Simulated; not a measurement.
# CaGa2, a composed functional: a self-consistent calculation at fixed positions

Program: an electronic-structure code (development build), plane waves with its own PAW datasets. The cell is a known structure type with other elements put in, at an estimated volume. It was generated, and needn't be a real material.

## Input

Lengths are in Å, energies in eV and positions fractional. Keys for the starting density, mixing and convergence are left out.

```yaml
crystal:
  lattice:
    - [2.242929, 3.884864, 0.0]
    - [-2.242929, 3.884864, 0.0]
    - [0.0, 0.0, 3.702969]
  atoms:
    - { symbol: Ca, position: [0.0, 0.0, 0.0] }
    - { symbol: Ga, position: [0.3333, 0.3334, 0.5] }
    - { symbol: Ga, position: [0.6666, 0.6667, 0.5] }
kpoints:
  mp_grid: { grid: [5, 5, 5], shift: [0.0, 0.0, 0.0] }
magnetization:
  spin_polarized: false
scf:
  occupations: { method: fermi_dirac }
  lower_state_search: "off"
hamiltonian:
  pseudopotentials: { kind: paw }
  xc: { exchange: { slater: 0.3, rpbe: 0.7 }, correlation: lyp }
basis:
  ecutwfc: 420
```

## Result

- Free energy: -9310.4419 eV per cell, -3103.4806 eV per atom (its zero depends on the PAW datasets)
- Energy extrapolated to zero smearing: -9310.4190 eV per cell
- Valence electrons: 36
- k-points at the start of the run: 27
- Spin: not polarised

Electrons near each atom are the smooth valence density's integral over a sphere (radii in Å: Ca 1.40, Ga 1.40). The spheres may overlap, only waves up to 11 Å⁻¹ are summed, and the values aren't ionic charges.

| Atom | Electrons |
|---|---|
| Ca 1 | 8.55 |
| Ga 2 | 12.07 |
| Ga 3 | 12.07 |

Long-wave Fourier components of the smooth valence density, as its integral over the cell times exp(-iG·r), in electrons:

| h k l | d, Å | Re | Im |
|---|---|---|---|
| 0 1 0 | 3.885 | -3.57 | 0.00 |
| 1 0 0 | 3.885 | -3.57 | 0.00 |
| 1 1 0 | 3.885 | -3.57 | 0.00 |
| 0 0 1 | 3.703 | -13.6 | 0.00 |
| 0 1 1 | 2.680 | 13.6 | 0.00 |
| 0 1 -1 | 2.680 | 13.6 | 0.00 |
| 1 0 1 | 2.680 | 13.6 | 0.00 |
| 1 0 -1 | 2.680 | 13.6 | 0.00 |
| 1 1 1 | 2.680 | 13.6 | 0.00 |
| 1 1 -1 | 2.680 | 13.6 | 0.00 |
| 1 -1 0 | 2.243 | 19.2 | 0.01 |
| 1 2 0 | 2.243 | 19.2 | 0.00 |
| 2 1 0 | 2.243 | 19.2 | 0.00 |
| 0 2 0 | 1.942 | -3.20 | 0.00 |

This state isn't known to be the ground state.
